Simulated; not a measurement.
# Bi2O4Ag2Be2, PBE: a self-consistent calculation at fixed positions

Program: an electronic-structure code (development build), plane waves with its own PAW datasets. The cell is a known structure type with other elements put in, then strained and with its atoms displaced. It was generated, and needn't be a real material.

## Input

Lengths are in Å, energies in eV and positions fractional. Keys for the starting density, mixing and convergence are left out.

```yaml
crystal:
  lattice:
    - [4.985362, 0.171092, 0.042437]
    - [2.302464, -5.579711, -0.058333]
    - [-0.041542, -0.070045, -4.960779]
  atoms:
    - { symbol: Bi, position: [0.041041, 0.839177, 0.792727] }
    - { symbol: Bi, position: [0.941141, 0.167277, 0.244494] }
    - { symbol: O, position: [0.235598, 0.963175, 0.000809] }
    - { symbol: O, position: [0.756522, 0.037042, 0.53569] }
    - { symbol: O, position: [0.705128, 0.015916, 0.028986] }
    - { symbol: O, position: [0.207674, 0.00106, 0.559746] }
    - { symbol: Ag, position: [0.692354, 0.518889, 0.733981] }
    - { symbol: Ag, position: [0.227407, 0.530341, 0.236204] }
    - { symbol: Be, position: [0.391404, 0.196425, 0.759702] }
    - { symbol: Be, position: [0.636109, 0.78133, 0.251459] }
kpoints:
  mp_grid: { grid: [4, 3, 4], shift: [0.0, 0.5, 0.0] }
magnetization:
  spin_polarized: false
scf:
  occupations: { method: fermi_dirac }
  lower_state_search: "off"
hamiltonian:
  pseudopotentials: { kind: paw }
  xc: pbe
basis:
  ecutwfc: 420
```

## Result

- Free energy: -42416.6577 eV per cell, -4241.6658 eV per atom (its zero depends on the PAW datasets)
- Energy extrapolated to zero smearing: -42416.6165 eV per cell
- Valence electrons: 96
- k-points at the start of the run: 26
- Spin: not polarised

Electrons near each atom are the smooth valence density's integral over a sphere (radii in Å: Bi 1.40, O 0.95, Ag 1.40, Be 1.31). The spheres may overlap, only waves up to 11 Å⁻¹ are summed, and the values aren't ionic charges.

| Atom | Electrons |
|---|---|
| Bi 1 | 14.26 |
| Bi 2 | 13.46 |
| O 3 | 6.03 |
| O 4 | 5.86 |
| O 5 | 5.83 |
| O 6 | 5.90 |
| Ag 7 | 17.98 |
| Ag 8 | 18.03 |
| Be 9 | 1.50 |
| Be 10 | 1.45 |

Long-wave Fourier components of the smooth valence density, as its integral over the cell times exp(-iG·r), in electrons:

| h k l | d, Å | Re | Im |
|---|---|---|---|
| 0 1 0 | 5.654 | 1.76 | 4.39 |
| 0 0 1 | 4.959 | 3.60 | 1.77 |
| 1 0 0 | 4.673 | 16.7 | 0.48 |
| 1 1 0 | 4.446 | 22.4 | 1.23 |
| 0 1 1 | 3.780 | -11.6 | 5.86 |
| 0 1 -1 | 3.679 | 15.4 | 1.54 |
| 1 0 -1 | 3.445 | 19.6 | 2.52 |
| 1 0 1 | 3.358 | -17.5 | -9.65 |
| 1 1 -1 | 3.315 | -16.1 | 0.95 |
| 1 1 1 | 3.305 | 15.9 | 6.66 |
| 1 -1 0 | 3.107 | 3.68 | 0.67 |
| 1 2 0 | 2.912 | -1.99 | 0.35 |
| 0 2 0 | 2.827 | 31.7 | -8.19 |
| 1 -1 -1 | 2.672 | -38.6 | -10.6 |

This state isn't known to be the ground state.
